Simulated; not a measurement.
# RhMoF3, a composed functional: a self-consistent calculation at fixed positions

Program: an electronic-structure code (development build), plane waves with its own PAW datasets. The cell is a known structure type with other elements put in, at an estimated volume. It was generated, and needn't be a real material.

## Input

Lengths are in Å, energies in eV and positions fractional. Keys for the starting density, mixing and convergence are left out.

```yaml
crystal:
  lattice:
    - [3.807356, 0.0, 0.0]
    - [0.0, 3.807356, 0.0]
    - [0.0, 0.0, 3.807356]
  atoms:
    - { symbol: Rh, position: [0.5, 0.5, 0.5] }
    - { symbol: Mo, position: [0.0, 0.0, 0.0] }
    - { symbol: F, position: [0.5, 0.5, 0.0] }
    - { symbol: F, position: [0.0, 0.5, 0.5] }
    - { symbol: F, position: [0.5, 0.0, 0.5] }
kpoints:
  mp_grid: { grid: [3, 3, 3], shift: [0, 0, 0] }
magnetization:
  spin_polarized: false
scf:
  occupations: { method: methfessel_paxton, width: 0.0206 }
hamiltonian:
  pseudopotentials: { kind: paw }
  xc:
    exchange: hjs_pbesol
    correlation: pbesol
    exx: { coeff: 0.331, omega: 0.24 }
basis:
  ecutwfc: 420
```

## Result

The hybrid ran on the mesh above. Its free energy and density were then corrected to a 5×5×5 mesh, by adding the change that a PBEsol run showed between the two meshes.

- Free energy: -13684.5488 eV per cell, -2736.9098 eV per atom (its zero depends on the PAW datasets)
- Valence electrons: 52
- k-points at the start of the run: 4
- Spin: not polarised

Electrons near each atom are the smooth valence density's integral over a sphere (radii in Å: Rh 1.40, Mo 1.40, F 0.96). The spheres may overlap, only waves up to 11 Å⁻¹ are summed, and the values aren't ionic charges.

| Atom | Electrons |
|---|---|
| Rh 1 | 17.59 |
| Mo 2 | 12.18 |
| F 3 | 6.88 |
| F 4 | 6.88 |
| F 5 | 6.88 |

Long-wave Fourier components of the smooth valence density, as its integral over the cell times exp(-iG·r), in electrons:

| h k l | d, Å | Re | Im |
|---|---|---|---|
| 0 0 1 | 3.807 | -9.04 | 0.00 |
| 0 1 0 | 3.807 | -9.04 | 0.00 |
| 1 0 0 | 3.807 | -9.04 | 0.00 |
| 0 1 1 | 2.692 | 11.5 | 0.00 |
| 0 1 -1 | 2.692 | 11.5 | 0.00 |
| 1 0 1 | 2.692 | 11.5 | 0.00 |
| 1 0 -1 | 2.692 | 11.5 | 0.00 |
| 1 1 0 | 2.692 | 11.5 | 0.00 |
| 1 -1 0 | 2.692 | 11.5 | 0.00 |
| 1 1 1 | 2.198 | 10.4 | 0.00 |
| 1 1 -1 | 2.198 | 10.4 | 0.00 |
| 1 -1 1 | 2.198 | 10.4 | 0.00 |
| 1 -1 -1 | 2.198 | 10.4 | 0.00 |
| 0 0 2 | 1.904 | 22.0 | 0.00 |

This state isn't known to be the ground state.
